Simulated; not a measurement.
# HSiGaCa, r2SCAN: a self-consistent calculation at fixed positions

Program: an electronic-structure code (development build), plane waves with its own PAW datasets. The cell is strained, with displaced atoms. It was generated, and needn't be a real material.

## Input

Lengths are in Å, energies in eV and positions fractional. Keys for the starting density, mixing and convergence are left out.

```yaml
crystal:
  lattice:
    - [4.056739, 0.068378, -0.063277]
    - [-1.969152, 3.554382, 0.011954]
    - [-0.073666, -0.026461, 4.696146]
  atoms:
    - { symbol: H, position: [0.687648, 0.383438, 0.942472] }
    - { symbol: Si, position: [0.350813, 0.665114, 0.434254] }
    - { symbol: Ga, position: [0.659998, 0.369703, 0.554671] }
    - { symbol: Ca, position: [0.970455, 0.010053, 0.0078] }
kpoints:
  mp_grid: { grid: [5, 5, 4], shift: [0.0, 0.0, 0.5] }
magnetization:
  spin_polarized: false
scf:
  occupations: { method: fermi_dirac, width: 0.0617 }
  lower_state_search: "off"
hamiltonian:
  pseudopotentials: { kind: paw }
  xc: r2scan
basis:
  ecutwfc: 500
```

## Result

- Free energy: -6268.2973 eV per cell, -1567.0743 eV per atom (its zero depends on the PAW datasets)
- Energy extrapolated to zero smearing: -6268.2966 eV per cell
- Valence electrons: 28
- k-points at the start of the run: 50
- Spin: not polarised

Electrons near each atom are the smooth valence density's integral over a sphere (radii in Å: H 0.66, Si 1.40, Ga 1.40, Ca 1.40). The spheres may overlap, only waves up to 11 Å⁻¹ are summed, and the values aren't ionic charges.

| Atom | Electrons |
|---|---|
| H 1 | 0.67 |
| Si 2 | 3.51 |
| Ga 3 | 12.35 |
| Ca 4 | 8.42 |

Long-wave Fourier components of the smooth valence density, as its integral over the cell times exp(-iG·r), in electrons:

| h k l | d, Å | Re | Im |
|---|---|---|---|
| 0 0 1 | 4.694 | -4.26 | 2.63 |
| 0 1 0 | 3.587 | -1.94 | -6.69 |
| 1 0 0 | 3.580 | -0.42 | 8.93 |
| 1 -1 0 | 3.480 | 2.65 | -7.16 |
| 1 0 -1 | 2.893 | 13.2 | -3.04 |
| 0 1 -1 | 2.864 | 8.32 | 6.87 |
| 0 1 1 | 2.836 | 13.5 | 2.31 |
| 1 -1 -1 | 2.825 | 3.76 | 8.87 |
| 1 0 1 | 2.803 | 6.84 | -6.45 |
| 1 -1 1 | 2.767 | 10.6 | 6.98 |
| 0 0 2 | 2.347 | 11.1 | -4.78 |
| 1 1 0 | 2.090 | 11.3 | -1.10 |
| 1 -2 0 | 2.030 | 9.98 | 4.68 |
| 2 -1 0 | 2.027 | 10.4 | 3.69 |

This state isn't known to be the ground state.
